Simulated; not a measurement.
# Y2Sb2O8, a composed functional: a self-consistent calculation at fixed positions

Program: an electronic-structure code (development build), plane waves with its own PAW datasets. The cell is disordered. It was generated, and needn't be a real material.

## Input

Lengths are in Å, energies in eV and positions fractional. Keys for the starting density, mixing and convergence are left out.

```yaml
crystal:
  lattice:
    - [5.983388, -0.367121, -0.936936]
    - [-0.854535, 4.887185, 0.353032]
    - [-0.267817, -1.623893, 5.812093]
  atoms:
    - { symbol: "Y", position: [0.253931, 0.556628, 0.140958] }
    - { symbol: "Y", position: [0.838161, 0.926137, 0.136173] }
    - { symbol: Sb, position: [0.832665, 0.491836, 0.445442] }
    - { symbol: Sb, position: [0.500226, 0.649429, 0.656192] }
    - { symbol: O, position: [0.278052, 0.202204, 0.416754] }
    - { symbol: O, position: [0.155742, 0.684039, 0.738956] }
    - { symbol: O, position: [0.448077, 0.102494, 0.166131] }
    - { symbol: O, position: [0.073434, 0.240543, 0.680515] }
    - { symbol: O, position: [0.185885, 0.023214, 0.926298] }
    - { symbol: O, position: [0.603585, 0.076027, 0.510144] }
    - { symbol: O, position: [0.283674, 0.028023, 0.657624] }
    - { symbol: O, position: [0.493869, 0.257964, 0.920811] }
kpoints:
  mp_grid: { grid: [3, 4, 3], shift: [0.0, 0.5, 0.0] }
magnetization:
  spin_polarized: false
scf:
  occupations: { method: fermi_dirac, width: 0.029 }
  lower_state_search: "off"
hamiltonian:
  pseudopotentials: { kind: paw }
  xc: { exchange: r2scan, correlation: pbe }
basis:
  ecutwfc: 500
```

## Result

- Free energy: -25238.0237 eV per cell, -2103.1686 eV per atom (its zero depends on the PAW datasets)
- Energy extrapolated to zero smearing: -25238.0169 eV per cell
- Valence electrons: 100
- k-points at the start of the run: 18
- Spin: not polarised

Electrons near each atom are the smooth valence density's integral over a sphere (radii in Å: Y 1.40, Sb 1.40, O 0.95). The spheres may overlap, only waves up to 11 Å⁻¹ are summed, and the values aren't ionic charges.

| Atom | Electrons |
|---|---|
| Y 1 | 8.64 |
| Y 2 | 8.71 |
| Sb 3 | 13.04 |
| Sb 4 | 13.00 |
| O 5 | 5.47 |
| O 6 | 5.55 |
| O 7 | 5.41 |
| O 8 | 5.39 |
| O 9 | 5.49 |
| O 10 | 5.47 |
| O 11 | 5.35 |
| O 12 | 5.42 |

Long-wave Fourier components of the smooth valence density, as its integral over the cell times exp(-iG·r), in electrons:

| h k l | d, Å | Re | Im |
|---|---|---|---|
| 0 0 1 | 5.771 | -11.6 | 6.32 |
| 1 0 0 | 5.730 | -9.17 | -11.7 |
| 0 1 0 | 4.686 | 0.08 | -3.49 |
| 1 0 -1 | 4.639 | -9.46 | -4.87 |
| 1 -1 0 | 4.265 | 1.39 | -6.52 |
| 0 1 -1 | 4.162 | 16.3 | 2.26 |
| 1 0 1 | 3.663 | 11.3 | -12.9 |
| 1 -1 1 | 3.510 | 3.47 | 3.99 |
| 1 -1 -1 | 3.356 | 7.71 | -1.77 |
| 0 1 1 | 3.272 | 5.42 | 0.38 |
| 1 1 -1 | 3.241 | -6.52 | 9.89 |
| 1 1 0 | 3.210 | -6.80 | -4.42 |
| 0 0 2 | 2.885 | 2.31 | -13.1 |
| 2 0 0 | 2.865 | -3.99 | 3.26 |

This state isn't known to be the ground state.
